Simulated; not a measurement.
# AgNa4P2, a composed functional: a self-consistent calculation at fixed positions

Program: an electronic-structure code (development build), plane waves with its own PAW datasets. The cell is a known structure type with other elements put in, at an estimated volume. It was generated, and needn't be a real material.

## Input

Lengths are in Å, energies in eV and positions fractional. Keys for the starting density, mixing and convergence are left out.

```yaml
crystal:
  lattice:
    - [2.799629, 4.8491, 0.0]
    - [-2.799629, 4.8491, 0.0]
    - [-2.799629, 1.616363, 8.86525]
  atoms:
    - { symbol: Ag, position: [0.0, 0.0, 0.0] }
    - { symbol: Na, position: [0.3921, 0.2158, 0.1763] }
    - { symbol: Na, position: [0.6079, 0.7842, 0.8237] }
    - { symbol: P, position: [0.0884, 0.8232, 0.2652] }
    - { symbol: P, position: [0.9116, 0.1768, 0.7348] }
    - { symbol: Na, position: [0.208, 0.584, 0.624] }
    - { symbol: Na, position: [0.792, 0.416, 0.376] }
kpoints:
  mp_grid: { grid: [4, 4, 2], shift: [0.0, 0.0, 0.5] }
magnetization:
  spin_polarized: false
scf:
  occupations: { method: gaussian, width: 0.0233 }
  lower_state_search: "off"
hamiltonian:
  pseudopotentials: { kind: paw }
  xc: { exchange: { b88: 0.28, rpbe: 0.72 }, correlation: pbe }
basis:
  ecutwfc: 420
```

## Result

- Free energy: -15076.0589 eV per cell, -2153.7227 eV per atom (its zero depends on the PAW datasets)
- Energy extrapolated to zero smearing: -15076.0576 eV per cell
- Valence electrons: 65
- k-points at the start of the run: 10
- Spin: not polarised

Electrons near each atom are the smooth valence density's integral over a sphere (radii in Å: Ag 1.40, Na 1.40, P 1.39). The spheres may overlap, only waves up to 11 Å⁻¹ are summed, and the values aren't ionic charges.

| Atom | Electrons |
|---|---|
| Ag 1 | 18.17 |
| Na 2 | 8.14 |
| Na 3 | 8.14 |
| P 4 | 4.28 |
| P 5 | 4.28 |
| Na 6 | 8.14 |
| Na 7 | 8.14 |

Long-wave Fourier components of the smooth valence density, as its integral over the cell times exp(-iG·r), in electrons:

| h k l | d, Å | Re | Im |
|---|---|---|---|
| 0 0 1 | 8.865 | 12.6 | 0.00 |
| 0 1 1 | 4.771 | 14.1 | 0.00 |
| 1 0 0 | 4.771 | 14.1 | 0.00 |
| 1 1 0 | 4.771 | 14.1 | 0.00 |
| 0 1 0 | 4.556 | 8.87 | 0.00 |
| 1 0 -1 | 4.556 | 8.87 | 0.00 |
| 1 1 1 | 4.556 | 8.87 | 0.00 |
| 0 0 2 | 4.433 | 0.17 | 0.00 |
| 0 1 2 | 3.918 | 5.21 | 0.00 |
| 1 0 1 | 3.918 | 5.22 | 0.00 |
| 1 1 -1 | 3.918 | 5.22 | 0.00 |
| 0 1 -1 | 3.583 | 36.8 | 0.00 |
| 1 0 -2 | 3.583 | 36.8 | 0.00 |
| 1 1 2 | 3.583 | 36.8 | 0.00 |

This state isn't known to be the ground state.
